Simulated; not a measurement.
# Nd2GeBO6, PBE: a self-consistent calculation at fixed positions

Program: an electronic-structure code (development build), plane waves with its own PAW datasets. The cell is a known structure type with other elements put in, then strained and with its atoms displaced. It was generated, and needn't be a real material.

## Input

Lengths are in Å, energies in eV and positions fractional. Keys for the starting density, mixing and convergence are left out.

```yaml
crystal:
  lattice:
    - [2.690297, 1.604302, 4.294153]
    - [-2.733308, 1.667307, 4.298269]
    - [0.033059, -2.978772, 4.191332]
  atoms:
    - { symbol: Nd, position: [0.745257, 0.750702, 0.740281] }
    - { symbol: Ge, position: [0.52903, 0.494367, 0.502883] }
    - { symbol: B, position: [0.04463, 0.006805, 0.973696] }
    - { symbol: O, position: [0.698952, 0.252495, 0.782999] }
    - { symbol: O, position: [0.731042, 0.708944, 0.286247] }
    - { symbol: O, position: [0.278853, 0.785796, 0.693023] }
    - { symbol: O, position: [0.228839, 0.283446, 0.75912] }
    - { symbol: O, position: [0.736354, 0.225025, 0.294272] }
    - { symbol: O, position: [0.319684, 0.726419, 0.218892] }
    - { symbol: Nd, position: [0.254789, 0.236536, 0.220496] }
kpoints:
  mp_grid: { grid: [4, 4, 4], shift: [0.5, 0.5, 0.0] }
magnetization:
  spin_polarized: false
scf:
  occupations: { method: fermi_dirac }
  lower_state_search: "off"
hamiltonian:
  pseudopotentials: { kind: paw }
  xc: pbe
basis:
  ecutwfc: 420
```

## Result

- Free energy: -22517.1065 eV per cell, -2251.7106 eV per atom (its zero depends on the PAW datasets)
- Energy extrapolated to zero smearing: -22516.5290 eV per cell
- Valence electrons: 81
- k-points at the start of the run: 32
- Spin: not polarised

Electrons near each atom are the smooth valence density's integral over a sphere (radii in Å: Nd 1.40, Ge 1.40, B 1.15, O 0.95). The spheres may overlap, only waves up to 11 Å⁻¹ are summed, and the values aren't ionic charges.

| Atom | Electrons |
|---|---|
| Nd 1 | 11.54 |
| Ge 2 | 16.35 |
| B 3 | 2.32 |
| O 4 | 5.82 |
| O 5 | 5.94 |
| O 6 | 5.76 |
| O 7 | 5.74 |
| O 8 | 5.76 |
| O 9 | 5.74 |
| Nd 10 | 11.58 |

Long-wave Fourier components of the smooth valence density, as its integral over the cell times exp(-iG·r), in electrons:

| h k l | d, Å | Re | Im |
|---|---|---|---|
| 0 1 0 | 4.465 | -9.93 | -0.59 |
| 1 0 0 | 4.382 | -15.2 | 1.95 |
| 0 0 1 | 4.274 | -10.3 | 0.50 |
| 1 1 1 | 4.258 | -13.1 | 1.34 |
| 1 1 0 | 3.822 | 4.65 | -4.93 |
| 1 0 1 | 3.755 | 5.43 | -3.99 |
| 0 1 1 | 3.708 | 5.39 | -2.97 |
| 1 -1 0 | 2.711 | 13.4 | -0.78 |
| 0 1 -1 | 2.701 | 12.3 | -3.11 |
| 1 2 1 | 2.675 | 13.1 | 1.90 |
| 2 1 1 | 2.656 | 12.8 | -3.01 |
| 1 0 -1 | 2.647 | 12.1 | -5.08 |
| 1 1 2 | 2.571 | 11.8 | 0.34 |
| 1 2 0 | 2.324 | 0.31 | 0.89 |

This state isn't known to be the ground state.
